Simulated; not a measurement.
# N2Si2Ge2, PBE: a self-consistent calculation at fixed positions

Program: an electronic-structure code (development build), plane waves with its own PAW datasets. The cell is a known structure type with other elements put in, at an estimated volume. It was generated, and needn't be a real material.

## Input

Lengths are in Å, energies in eV and positions fractional. Keys for the starting density, mixing and convergence are left out.

```yaml
crystal:
  lattice:
    - [3.696745, 0.0, 0.0]
    - [0.0, 3.696745, 0.0]
    - [0.0, 0.0, 5.834356]
  atoms:
    - { symbol: "N", position: [0.75, 0.25, 0.0] }
    - { symbol: "N", position: [0.25, 0.75, 0.0] }
    - { symbol: Si, position: [0.25, 0.25, 0.175] }
    - { symbol: Si, position: [0.75, 0.75, 0.825] }
    - { symbol: Ge, position: [0.25, 0.25, 0.679] }
    - { symbol: Ge, position: [0.75, 0.75, 0.321] }
kpoints:
  mp_grid: { grid: [5, 5, 3], shift: [0.0, 0.0, 0.0] }
magnetization:
  spin_polarized: false
scf:
  occupations: { method: cold, width: 0.083 }
  lower_state_search: "off"
hamiltonian:
  pseudopotentials: { kind: paw }
  xc: pbe
basis:
  ecutwfc: 420
```

## Result

- Free energy: -10625.4411 eV per cell, -1770.9069 eV per atom (its zero depends on the PAW datasets)
- Energy extrapolated to zero smearing: -10625.4408 eV per cell
- Valence electrons: 46
- k-points at the start of the run: 12
- Spin: not polarised

Electrons near each atom are the smooth valence density's integral over a sphere (radii in Å: N 1.02, Si 1.40, Ge 1.40). The spheres may overlap, only waves up to 11 Å⁻¹ are summed, and the values aren't ionic charges.

| Atom | Electrons |
|---|---|
| N 1 | 4.85 |
| N 2 | 4.85 |
| Si 3 | 3.58 |
| Si 4 | 3.58 |
| Ge 5 | 12.67 |
| Ge 6 | 12.67 |

Long-wave Fourier components of the smooth valence density, as its integral over the cell times exp(-iG·r), in electrons:

| h k l | d, Å | Re | Im |
|---|---|---|---|
| 0 0 1 | 5.834 | 0.86 | 0.00 |
| 0 1 1 | 3.123 | 15.6 | 0.00 |
| 0 1 -1 | 3.123 | -15.6 | 0.00 |
| 1 0 1 | 3.123 | 15.6 | 0.00 |
| 1 0 -1 | 3.123 | -15.6 | 0.00 |
| 0 0 2 | 2.917 | -6.29 | 0.00 |
| 1 1 0 | 2.614 | -12.8 | 0.00 |
| 1 -1 0 | 2.614 | 12.8 | 0.00 |
| 1 1 1 | 2.385 | 12.3 | 0.00 |
| 1 1 -1 | 2.385 | 12.3 | 0.00 |
| 1 -1 1 | 2.385 | -12.3 | 0.00 |
| 1 -1 -1 | 2.385 | -12.3 | 0.00 |
| 0 1 2 | 2.290 | -13.0 | 0.00 |
| 0 1 -2 | 2.290 | 13.0 | 0.00 |

This state isn't known to be the ground state.
